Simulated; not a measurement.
# Tl2Pd6, a composed functional: a self-consistent calculation at fixed positions

Program: an electronic-structure code (development build), plane waves with its own PAW datasets. The cell is disordered. It was generated, and needn't be a real material.

## Input

Lengths are in Å, energies in eV and positions fractional. Keys for the starting density, mixing and convergence are left out.

```yaml
crystal:
  lattice:
    - [5.625645, 1.263239, -0.602921]
    - [-0.781215, 4.971527, 0.172495]
    - [0.052863, -0.337021, 5.15129]
  atoms:
    - { symbol: Tl, position: [0.956553, 0.218632, 0.832821] }
    - { symbol: Tl, position: [0.198237, 0.741974, 0.065925] }
    - { symbol: Pd, position: [0.267168, 0.924473, 0.56734] }
    - { symbol: Pd, position: [0.646398, 0.127984, 0.387754] }
    - { symbol: Pd, position: [0.85748, 0.720015, 0.658323] }
    - { symbol: Pd, position: [0.439269, 0.446121, 0.726279] }
    - { symbol: Pd, position: [0.700314, 0.669759, 0.12203] }
    - { symbol: Pd, position: [0.046521, 0.353268, 0.345613] }
kpoints:
  mp_grid: { grid: [3, 4, 4], shift: [0.0, 0.0, 0.0] }
magnetization:
  spin_polarized: false
scf:
  occupations: { method: fermi_dirac, width: 0.0227 }
  lower_state_search: "off"
hamiltonian:
  pseudopotentials: { kind: paw }
  xc: { exchange: rpw86, correlation: lda }
basis:
  ecutwfc: 420
```

## Result

- Free energy: -65661.0659 eV per cell, -8207.6332 eV per atom (its zero depends on the PAW datasets)
- Energy extrapolated to zero smearing: -65661.0589 eV per cell
- Valence electrons: 134
- k-points at the start of the run: 26
- Spin: not polarised

Electrons near each atom are the smooth valence density's integral over a sphere (radii in Å: Tl 1.40, Pd 1.40). The spheres may overlap, only waves up to 11 Å⁻¹ are summed, and the values aren't ionic charges.

| Atom | Electrons |
|---|---|
| Tl 1 | 11.50 |
| Tl 2 | 11.46 |
| Pd 3 | 17.37 |
| Pd 4 | 17.27 |
| Pd 5 | 17.44 |
| Pd 6 | 17.30 |
| Pd 7 | 17.30 |
| Pd 8 | 17.43 |

Long-wave Fourier components of the smooth valence density, as its integral over the cell times exp(-iG·r), in electrons:

| h k l | d, Å | Re | Im |
|---|---|---|---|
| 1 0 0 | 5.753 | 7.81 | 6.63 |
| 0 0 1 | 5.131 | -19.7 | 5.82 |
| 0 1 0 | 5.024 | -8.23 | 7.31 |
| 1 0 -1 | 4.049 | -8.25 | 6.90 |
| 1 1 0 | 3.898 | -3.34 | -6.40 |
| 1 -1 0 | 3.680 | 1.26 | -3.21 |
| 1 0 1 | 3.642 | 9.99 | 1.88 |
| 0 1 -1 | 3.636 | -8.61 | 16.1 |
| 0 1 1 | 3.545 | -19.7 | 10.1 |
| 1 1 -1 | 3.251 | 12.4 | -21.3 |
| 1 -1 -1 | 3.063 | 0.49 | -14.1 |
| 1 1 1 | 2.975 | 0.53 | 8.04 |
| 1 -1 1 | 2.923 | 25.3 | 26.4 |
| 2 0 0 | 2.877 | -7.68 | -3.03 |

This state isn't known to be the ground state.
